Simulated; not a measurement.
# N3Ca3B, PBE: a self-consistent calculation at fixed positions

Program: an electronic-structure code (development build), plane waves with its own PAW datasets. The cell matches entry 1511018 of the Crystallography Open Database, at 0.983 times its volume per atom.

## Input

Lengths are in Å, energies in eV and positions fractional. Keys for the starting density, mixing and convergence are left out.

```yaml
crystal:
  lattice:
    - [3.529301, 0.0, 0.0]
    - [0.0, 3.529301, 0.0]
    - [0.0, 0.0, 8.167089]
  atoms:
    - { symbol: "N", position: [0.0, 0.0, 0.3354] }
    - { symbol: "N", position: [0.0, 0.0, 0.6646] }
    - { symbol: Ca, position: [0.5, 0.5, 0.2778] }
    - { symbol: Ca, position: [0.5, 0.5, 0.7222] }
    - { symbol: "N", position: [0.5, 0.5, 0.0] }
    - { symbol: Ca, position: [0.0, 0.0, 0.0] }
    - { symbol: B, position: [0.0, 0.0, 0.5] }
kpoints:
  mp_grid: { grid: [5, 5, 3], shift: [0.0, 0.0, 0.0] }
magnetization:
  spin_polarized: false
scf:
  occupations: { method: fermi_dirac }
  lower_state_search: "off"
hamiltonian:
  pseudopotentials: { kind: paw }
  xc: pbe
basis:
  ecutwfc: 420
```

## Result

- Free energy: -6765.9900 eV per cell, -966.5700 eV per atom (its zero depends on the PAW datasets)
- Energy extrapolated to zero smearing: -6765.9884 eV per cell
- Valence electrons: 48
- k-points at the start of the run: 12
- Spin: not polarised

Electrons near each atom are the smooth valence density's integral over a sphere (radii in Å: N 1.02, Ca 1.40, B 1.15). The spheres may overlap, only waves up to 11 Å⁻¹ are summed, and the values aren't ionic charges.

| Atom | Electrons |
|---|---|
| N 1 | 5.10 |
| N 2 | 5.10 |
| Ca 3 | 8.66 |
| Ca 4 | 8.66 |
| N 5 | 4.78 |
| Ca 6 | 8.61 |
| B 7 | 4.42 |

Long-wave Fourier components of the smooth valence density, as its integral over the cell times exp(-iG·r), in electrons:

| h k l | d, Å | Re | Im |
|---|---|---|---|
| 0 0 1 | 8.167 | 3.31 | 0.00 |
| 0 0 2 | 4.083 | -3.98 | 0.00 |
| 0 1 0 | 3.529 | -0.93 | 0.00 |
| 1 0 0 | 3.529 | -0.93 | 0.00 |
| 0 1 1 | 3.240 | -1.03 | 0.00 |
| 0 1 -1 | 3.240 | -1.03 | 0.00 |
| 1 0 1 | 3.240 | -1.03 | 0.00 |
| 1 0 -1 | 3.240 | -1.03 | 0.00 |
| 0 0 3 | 2.722 | 19.4 | 0.00 |
| 0 1 2 | 2.670 | 9.62 | 0.00 |
| 0 1 -2 | 2.670 | 9.62 | 0.00 |
| 1 0 2 | 2.670 | 9.62 | 0.00 |
| 1 0 -2 | 2.670 | 9.62 | 0.00 |
| 1 1 0 | 2.496 | 24.0 | 0.00 |

This state isn't known to be the ground state.
